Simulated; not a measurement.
# Ni8Ti6, a composed functional +U: a self-consistent calculation at fixed positions

Program: an electronic-structure code (development build), plane waves with its own PAW datasets. The cell is strained, with displaced atoms. It was generated, and needn't be a real material.

## Input

Lengths are in Å, energies in eV and positions fractional. Keys for the starting density, mixing and convergence are left out.

```yaml
crystal:
  lattice:
    - [6.576227, -0.000114, -0.07633]
    - [-2.657898, 6.111107, 0.057552]
    - [-2.709025, -4.125348, 4.55057]
  atoms:
    - { symbol: Ni, position: [0.000346, 0.001514, 0.994951] }
    - { symbol: Ni, position: [0.500487, 0.505764, 0.498538] }
    - { symbol: Ni, position: [0.056406, 0.599902, 0.762451] }
    - { symbol: Ni, position: [0.749007, 0.055269, 0.579005] }
    - { symbol: Ni, position: [0.593154, 0.753508, 0.055992] }
    - { symbol: Ni, position: [0.940394, 0.411169, 0.243173] }
    - { symbol: Ni, position: [0.246648, 0.945157, 0.412944] }
    - { symbol: Ni, position: [0.39171, 0.239462, 0.926183] }
    - { symbol: Ti, position: [0.504641, 0.124329, 0.256713] }
    - { symbol: Ti, position: [0.240384, 0.482551, 0.092271] }
    - { symbol: Ti, position: [0.098759, 0.242497, 0.494898] }
    - { symbol: Ti, position: [0.498465, 0.882269, 0.746964] }
    - { symbol: Ti, position: [0.751176, 0.499991, 0.881989] }
    - { symbol: Ti, position: [0.883172, 0.743825, 0.496681] }
kpoints:
  mp_grid: { grid: [4, 4, 4], shift: [0.5, 0.5, 0.5] }
magnetization:
  spin_polarized: false
scf:
  occupations: { method: fermi_dirac }
  lower_state_search: "off"
hamiltonian:
  pseudopotentials: { kind: paw }
  xc: { exchange: r2scan, correlation: pbe }
  hubbard:
    projectors: all-electron-ortho-atomic
    sites:
      - { species: Ni, l: d, u: 1.86, j: 0.78 }
      - { species: Ti, l: d, u: 3.01, j: 0.98 }
basis:
  ecutwfc: 500
```

## Result

- Free energy: -61770.1137 eV per cell, -4412.1510 eV per atom (its zero depends on the PAW datasets)
- Energy extrapolated to zero smearing: -61769.9618 eV per cell
- Valence electrons: 216
- k-points at the start of the run: 32
- Spin: not polarised

Electrons near each atom are the smooth valence density's integral over a sphere (radii in Å: Ni 1.38, Ti 1.40). The spheres may overlap, only waves up to 11 Å⁻¹ are summed, and the values aren't ionic charges.

| Atom | Electrons |
|---|---|
| Ni 1 | 17.87 |
| Ni 2 | 18.18 |
| Ni 3 | 17.98 |
| Ni 4 | 17.97 |
| Ni 5 | 17.96 |
| Ni 6 | 17.91 |
| Ni 7 | 17.93 |
| Ni 8 | 17.99 |
| Ti 9 | 11.02 |
| Ti 10 | 11.05 |
| Ti 11 | 11.01 |
| Ti 12 | 10.99 |
| Ti 13 | 11.02 |
| Ti 14 | 11.05 |

Eigenvalues of the Hubbard occupation matrices (for one spin):

- Ni 1 3d: 0.86 0.87 0.88 0.92 0.92
- Ni 2 3d: 0.84 0.88 0.89 0.91 0.92
- Ni 3 3d: 0.86 0.87 0.89 0.90 0.91
- Ni 4 3d: 0.86 0.87 0.89 0.90 0.91
- Ni 5 3d: 0.86 0.87 0.89 0.90 0.91
- Ni 6 3d: 0.86 0.87 0.89 0.90 0.91
- Ni 7 3d: 0.86 0.87 0.89 0.91 0.91
- Ni 8 3d: 0.86 0.87 0.89 0.90 0.91
- Ti 9 3d: 0.18 0.23 0.30 0.32 0.39
- Ti 10 3d: 0.20 0.24 0.30 0.30 0.39
- Ti 11 3d: 0.19 0.23 0.30 0.31 0.39
- Ti 12 3d: 0.19 0.24 0.29 0.31 0.39
- Ti 13 3d: 0.19 0.23 0.30 0.31 0.39
- Ti 14 3d: 0.20 0.24 0.30 0.31 0.39

Long-wave Fourier components of the smooth valence density, as its integral over the cell times exp(-iG·r), in electrons:

| h k l | d, Å | Re | Im |
|---|---|---|---|
| 0 1 -1 | 5.589 | 3.70 | -0.18 |
| 1 0 -1 | 5.580 | 4.61 | -2.14 |
| 1 -1 0 | 5.535 | 6.44 | -0.47 |
| 0 0 1 | 4.537 | -1.08 | 1.96 |
| 0 1 0 | 4.531 | -0.08 | 0.02 |
| 1 0 0 | 4.440 | 0.81 | 0.13 |
| 1 -1 -1 | 3.551 | 10.5 | -0.16 |
| 1 1 -1 | 3.485 | 8.05 | 0.69 |
| 1 -1 1 | 3.468 | 13.6 | 2.02 |
| 1 1 -2 | 3.234 | 19.9 | -0.48 |
| 1 -2 1 | 3.208 | 16.1 | 1.45 |
| 2 -1 -1 | 3.202 | 15.0 | -2.01 |
| 1 0 -2 | 3.006 | -37.4 | -0.89 |
| 1 -2 0 | 2.989 | 11.5 | 0.94 |

This state isn't known to be the ground state.
